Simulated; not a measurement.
# Fe4C4O12, PBE +U: a self-consistent calculation at fixed positions

Program: an electronic-structure code (development build), plane waves with its own PAW datasets. The cell matches entry 9016154 of the Crystallography Open Database, at 1.034 times its volume per atom.

## Input

Lengths are in Å, energies in eV and positions fractional. Keys for the starting density, mixing and convergence are left out.

```yaml
crystal:
  lattice:
    - [2.1978643, -1.26893119, 8.44889087]
    - [-2.1978643, 1.26894131, 4.22444544]
    - [2.1978643, 3.80681381, 0.0]
  atoms:
    - { symbol: Fe, position: [0.0, 0.0, 0.0] }
    - { symbol: Fe, position: [0.5, 0.0, 0.5] }
    - { symbol: Fe, position: [0.0, 0.5, 0.5] }
    - { symbol: Fe, position: [0.5, 0.5, 0.0] }
    - { symbol: C, position: [0.25, 0.25, 0.0] }
    - { symbol: C, position: [0.75, 0.25, 0.5] }
    - { symbol: C, position: [0.25, 0.75, 0.5] }
    - { symbol: C, position: [0.75, 0.75, 0.0] }
    - { symbol: O, position: [0.39435, 0.9613, 0.14435] }
    - { symbol: O, position: [0.89435, 0.9613, 0.64435] }
    - { symbol: O, position: [0.10565, 0.5387, 0.14435] }
    - { symbol: O, position: [0.60565, 0.5387, 0.64435] }
    - { symbol: O, position: [0.25, 0.25, 0.7113] }
    - { symbol: O, position: [0.75, 0.25, 0.2113] }
    - { symbol: O, position: [0.10565, 0.0387, 0.35565] }
    - { symbol: O, position: [0.60565, 0.0387, 0.85565] }
    - { symbol: O, position: [0.39435, 0.4613, 0.35565] }
    - { symbol: O, position: [0.89435, 0.4613, 0.85565] }
    - { symbol: O, position: [0.25, 0.75, 0.7887] }
    - { symbol: O, position: [0.75, 0.75, 0.2887] }
kpoints:
  mp_grid: { grid: [3, 5, 4], shift: [0.5, 0.5, 0.0] }
magnetization:
  spin_polarized: false
scf:
  occupations: { method: fermi_dirac, width: 0.0242 }
hamiltonian:
  pseudopotentials: { kind: paw }
  xc: pbe
  hubbard:
    projectors: all-electron-ortho-atomic
    sites: [{ species: Fe, l: d, u_eff: 1.67 }]
basis:
  ecutwfc: 420
```

## Result

- Free energy: -25719.5927 eV per cell, -1285.9796 eV per atom (its zero depends on the PAW datasets)
- Energy extrapolated to zero smearing: -25719.5927 eV per cell
- Valence electrons: 152
- k-points at the start of the run: 24
- Spin: not polarised

Electrons near each atom are the smooth valence density's integral over a sphere (radii in Å: Fe 1.40, C 1.06, O 0.95). The spheres may overlap, only waves up to 11 Å⁻¹ are summed, and the values aren't ionic charges.

| Atom | Electrons |
|---|---|
| Fe 1 | 17.28 |
| Fe 2 | 17.28 |
| Fe 3 | 17.28 |
| Fe 4 | 17.28 |
| C 5 | 6.21 |
| C 6 | 6.21 |
| C 7 | 6.21 |
| C 8 | 6.21 |
| O 9 | 6.11 |
| O 10 | 6.11 |
| O 11 | 6.11 |
| O 12 | 6.11 |
| O 13 | 6.11 |
| O 14 | 6.11 |
| O 15 | 6.11 |
| O 16 | 6.11 |
| O 17 | 6.11 |
| O 18 | 6.11 |
| O 19 | 6.11 |
| O 20 | 6.11 |

Eigenvalues of the Hubbard occupation matrices (for one spin):

- Fe 1 3d: 0.23 0.23 0.96 0.96 0.96
- Fe 2 3d: 0.23 0.23 0.96 0.96 0.96
- Fe 3 3d: 0.23 0.23 0.96 0.96 0.96
- Fe 4 3d: 0.23 0.23 0.96 0.96 0.96

Long-wave Fourier components of the smooth valence density, as its integral over the cell times exp(-iG·r), in electrons:

| h k l | d, Å | Re | Im |
|---|---|---|---|
| 1 1 -1 | 3.263 | 29.3 | 0.00 |
| 1 1 1 | 3.263 | 29.3 | 0.00 |
| 2 0 0 | 3.263 | 29.3 | 0.00 |
| 2 2 0 | 2.435 | 54.1 | 0.00 |
| 3 1 1 | 2.435 | 54.1 | 0.00 |
| 3 1 -1 | 2.435 | 54.1 | 0.00 |
| 0 0 2 | 2.198 | 23.5 | 0.00 |
| 1 -1 1 | 2.198 | 23.5 | 0.00 |
| 1 -1 -1 | 2.198 | 23.5 | 0.00 |
| 4 2 0 | 2.112 | -8.44 | 0.00 |
| 1 2 -1 | 1.950 | 28.3 | 0.00 |
| 1 2 1 | 1.950 | -28.3 | 0.00 |
| 2 1 2 | 1.950 | 28.3 | 0.00 |
| 2 1 -2 | 1.950 | -28.3 | 0.00 |

This state isn't known to be the ground state.
